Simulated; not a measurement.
# Hg2BSe4, r2SCAN: a self-consistent calculation at fixed positions

Program: an electronic-structure code (development build), plane waves with its own PAW datasets. The cell is a known structure type with other elements put in, then strained and with its atoms displaced. It was generated, and needn't be a real material.

## Input

Lengths are in Å, energies in eV and positions fractional. Keys for the starting density, mixing and convergence are left out.

```yaml
crystal:
  lattice:
    - [0.008971, 5.690253, 0.010348]
    - [5.710771, 0.008971, -0.012216]
    - [2.87198, 2.839355, -5.668152]
  atoms:
    - { symbol: Hg, position: [0.255386, 0.731736, 0.51154] }
    - { symbol: B, position: [0.733203, 0.236081, 0.509564] }
    - { symbol: Se, position: [0.91227, 0.309081, 0.769911] }
    - { symbol: Se, position: [0.700875, 0.650246, 0.191007] }
    - { symbol: Se, position: [0.325607, 0.892301, 0.776958] }
    - { symbol: Se, position: [0.103535, 0.111676, 0.23924] }
    - { symbol: Hg, position: [0.496392, 0.508092, 0.998794] }
kpoints:
  mp_grid: { grid: [4, 4, 3], shift: [0.5, 0.5, 0.5] }
magnetization:
  spin_polarized: false
scf:
  occupations: { method: gaussian, width: 0.0235 }
  lower_state_search: "off"
hamiltonian:
  pseudopotentials: { kind: paw }
  xc: r2scan
basis:
  ecutwfc: 500
```

## Result

- Free energy: -49722.1716 eV per cell, -7103.1674 eV per atom (its zero depends on the PAW datasets)
- Energy extrapolated to zero smearing: -49722.1706 eV per cell
- Valence electrons: 107
- k-points at the start of the run: 24
- Spin: not polarised

Electrons near each atom are the smooth valence density's integral over a sphere (radii in Å: Hg 1.40, B 1.15, Se 1.40). The spheres may overlap, only waves up to 11 Å⁻¹ are summed, and the values aren't ionic charges.

| Atom | Electrons |
|---|---|
| Hg 1 | 18.64 |
| B 2 | 1.99 |
| Se 3 | 14.84 |
| Se 4 | 14.90 |
| Se 5 | 14.92 |
| Se 6 | 14.88 |
| Hg 7 | 18.69 |

Long-wave Fourier components of the smooth valence density, as its integral over the cell times exp(-iG·r), in electrons:

| h k l | d, Å | Re | Im |
|---|---|---|---|
| 0 0 1 | 5.667 | 7.96 | 2.14 |
| 0 1 1 | 5.109 | -11.3 | -7.89 |
| 1 0 0 | 5.093 | -5.23 | -15.2 |
| 0 1 0 | 5.091 | -10.2 | 13.3 |
| 1 0 1 | 5.078 | -6.36 | 15.4 |
| 1 1 1 | 4.037 | -0.70 | 0.17 |
| 1 -1 0 | 4.024 | 1.48 | 2.50 |
| 1 -1 -1 | 3.290 | 34.9 | 39.8 |
| 1 1 2 | 3.289 | 25.3 | 44.0 |
| 1 1 0 | 3.288 | 28.1 | -42.0 |
| 1 -1 1 | 3.273 | 24.5 | -44.0 |
| 0 1 2 | 3.157 | -15.1 | 21.4 |
| 1 0 -1 | 3.153 | -20.7 | 15.4 |
| 0 1 -1 | 3.145 | -16.2 | -10.3 |

This state isn't known to be the ground state.
